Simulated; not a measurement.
# O3TmNi, PBE +U: a self-consistent calculation at fixed positions

Program: an electronic-structure code (development build), plane waves with its own PAW datasets. The cell is a known structure type with other elements put in, at an estimated volume. It was generated, and needn't be a real material.

## Input

Lengths are in Å, energies in eV and positions fractional. Keys for the starting density, mixing and convergence are left out.

```yaml
crystal:
  lattice:
    - [3.74876739, 0.0, 0.0]
    - [0.0, 3.74876739, 0.0]
    - [0.0, 0.0, 3.74876739]
  atoms:
    - { symbol: O, position: [0.5, 0.5, 0.0] }
    - { symbol: O, position: [0.0, 0.5, 0.5] }
    - { symbol: O, position: [0.5, 0.0, 0.5] }
    - { symbol: Tm, position: [0.0, 0.0, 0.0], spin: 2.0 }
    - { symbol: Ni, position: [0.5, 0.5, 0.5], spin: -2.0 }
kpoints:
  mp_grid: { grid: [5, 5, 5], shift: [0.0, 0.0, 0.0] }
magnetization:
  spin_polarized: true
scf:
  occupations: { method: fermi_dirac, width: 0.1114 }
hamiltonian:
  pseudopotentials: { kind: paw }
  xc: pbe
  hubbard:
    projectors: all-electron-ortho-atomic
    sites:
      - { species: Ni, l: d, u_eff: 5.91 }
      - { species: Tm, l: f, u_eff: 4.12 }
basis:
  ecutwfc: 420
```

## Result

- Free energy: -20452.1030 eV per cell, -4090.4206 eV per atom (its zero depends on the PAW datasets)
- Energy extrapolated to zero smearing: -20452.0639 eV per cell
- Valence electrons: 59
- k-points at the start of the run: 63 (the crystal's symmetry wasn't imposed)
- Spin: collinear
- Total spin moment of the cell: about 1.0 μB

Electrons near each atom are the smooth valence density's integral over a sphere (radii in Å: O 0.95, Tm 1.40, Ni 1.38). The spheres may overlap, only waves up to 11 Å⁻¹ are summed, and the values aren't ionic charges. The spin moments are the program's own, from other spheres that don't overlap.

| Atom | Electrons | Spin moment, μB |
|---|---|---|
| O 1 | 5.70 | 0.12 |
| O 2 | 5.70 | 0.12 |
| O 3 | 5.70 | 0.12 |
| Tm 4 | 20.55 | 1.83 |
| Ni 5 | 19.13 | -1.17 |

Long-wave Fourier components of the smooth valence density, as the integral over the cell of the density times exp(-iG·r), in electrons:

| h k l | d, Å | Re | Im |
|---|---|---|---|
| 0 0 1 | 3.749 | -2.26 | 0.00 |
| 0 1 0 | 3.749 | -2.27 | 0.00 |
| 1 0 0 | 3.749 | -2.26 | 0.00 |
| 0 1 1 | 2.651 | 22.9 | 0.00 |
| 0 1 -1 | 2.651 | 22.9 | 0.00 |
| 1 0 1 | 2.651 | 22.9 | 0.00 |
| 1 0 -1 | 2.651 | 22.9 | 0.00 |
| 1 1 0 | 2.651 | 22.9 | 0.00 |
| 1 -1 0 | 2.651 | 22.9 | 0.00 |
| 1 1 1 | 2.164 | 11.3 | 0.00 |
| 1 1 -1 | 2.164 | 11.3 | 0.00 |
| 1 -1 1 | 2.164 | 11.3 | 0.00 |
| 1 -1 -1 | 2.164 | 11.3 | 0.00 |
| 0 0 2 | 1.874 | 28.8 | 0.00 |

This state isn't known to be the ground state. An open f shell has many self-consistent states, and a run often ends in a higher one.
